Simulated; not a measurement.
# SmCo5Ag2La2Sb4, r2SCAN: a self-consistent calculation at fixed positions

Program: an electronic-structure code (development build), plane waves with its own PAW datasets. The cell is a stack of two films. It was generated, and needn't be a real material.

## Input

Lengths are in Å, energies in eV and positions fractional. Keys for the starting density, mixing and convergence are left out.

```yaml
crystal:
  lattice:
    - [4.193419, 0.00353, 0.000209]
    - [-0.00397, -4.720976, 0.004833]
    - [0.000789, -0.016255, 15.932375]
  atoms:
    - { symbol: Sm, position: [0.738901, 0.968215, 0.155716] }
    - { symbol: Co, position: [0.698194, 0.459789, 0.253267] }
    - { symbol: Co, position: [0.664633, 0.432879, 0.075158] }
    - { symbol: Co, position: [0.198056, 0.168222, 0.022391] }
    - { symbol: Co, position: [0.209279, 0.688499, 0.014653] }
    - { symbol: Co, position: [0.211536, 0.49712, 0.161389] }
    - { symbol: Ag, position: [0.526907, 0.967618, 0.903481] }
    - { symbol: Ag, position: [0.030759, 0.456965, 0.915229] }
    - { symbol: La, position: [0.540329, 0.478061, 0.74406] }
    - { symbol: La, position: [0.022088, 0.00037, 0.3851] }
    - { symbol: Sb, position: [0.542734, 0.476038, 0.442637] }
    - { symbol: Sb, position: [0.059945, 0.996054, 0.678122] }
    - { symbol: Sb, position: [0.583721, 0.96347, 0.566506] }
    - { symbol: Sb, position: [0.05326, 0.496527, 0.567384] }
kpoints:
  mp_grid: { grid: [4, 4, 2], shift: [0.5, 0.0, 0.0] }
magnetization:
  spin_polarized: false
scf:
  occupations: { method: fermi_dirac }
  lower_state_search: standard
hamiltonian:
  pseudopotentials: { kind: paw }
  xc: r2scan
basis:
  ecutwfc: 500
```

## Result

- Free energy: -87636.2469 eV per cell, -6259.7319 eV per atom (its zero depends on the PAW datasets)
- Energy extrapolated to zero smearing: -87635.8177 eV per cell
- Valence electrons: 221
- k-points at the start of the run: 16
- Spin: not polarised

Electrons near each atom are the smooth valence density's integral over a sphere (radii in Å: Sm 1.40, Co 1.39, Ag 1.40, La 1.40, Sb 1.40). The spheres may overlap, only waves up to 11 Å⁻¹ are summed, and the values aren't ionic charges.

| Atom | Electrons |
|---|---|
| Sm 1 | 13.76 |
| Co 2 | 16.34 |
| Co 3 | 16.68 |
| Co 4 | 16.83 |
| Co 5 | 17.16 |
| Co 6 | 16.54 |
| Ag 7 | 18.02 |
| Ag 8 | 18.42 |
| La 9 | 8.18 |
| La 10 | 8.18 |
| Sb 11 | 13.28 |
| Sb 12 | 13.34 |
| Sb 13 | 13.28 |
| Sb 14 | 13.24 |

Long-wave Fourier components of the smooth valence density, as its integral over the cell times exp(-iG·r), in electrons:

| h k l | d, Å | Re | Im |
|---|---|---|---|
| 0 0 1 | 15.932 | 41.9 | -11.8 |
| 0 0 2 | 7.966 | 39.1 | -29.2 |
| 0 0 3 | 5.311 | 3.68 | 14.1 |
| 0 1 0 | 4.721 | -29.4 | -7.99 |
| 0 1 1 | 4.529 | -16.5 | 22.6 |
| 0 1 -1 | 4.524 | -4.64 | -32.3 |
| 1 0 0 | 4.193 | -0.46 | -3.21 |
| 0 1 2 | 4.065 | -0.50 | 4.51 |
| 0 1 -2 | 4.058 | 0.02 | -3.39 |
| 1 0 1 | 4.055 | 19.3 | -12.9 |
| 1 0 -1 | 4.055 | -11.2 | -27.6 |
| 0 0 4 | 3.983 | -4.18 | 16.2 |
| 1 0 2 | 3.711 | -0.57 | -34.8 |
| 1 0 -2 | 3.711 | 3.36 | -17.3 |

This state isn't known to be the ground state.
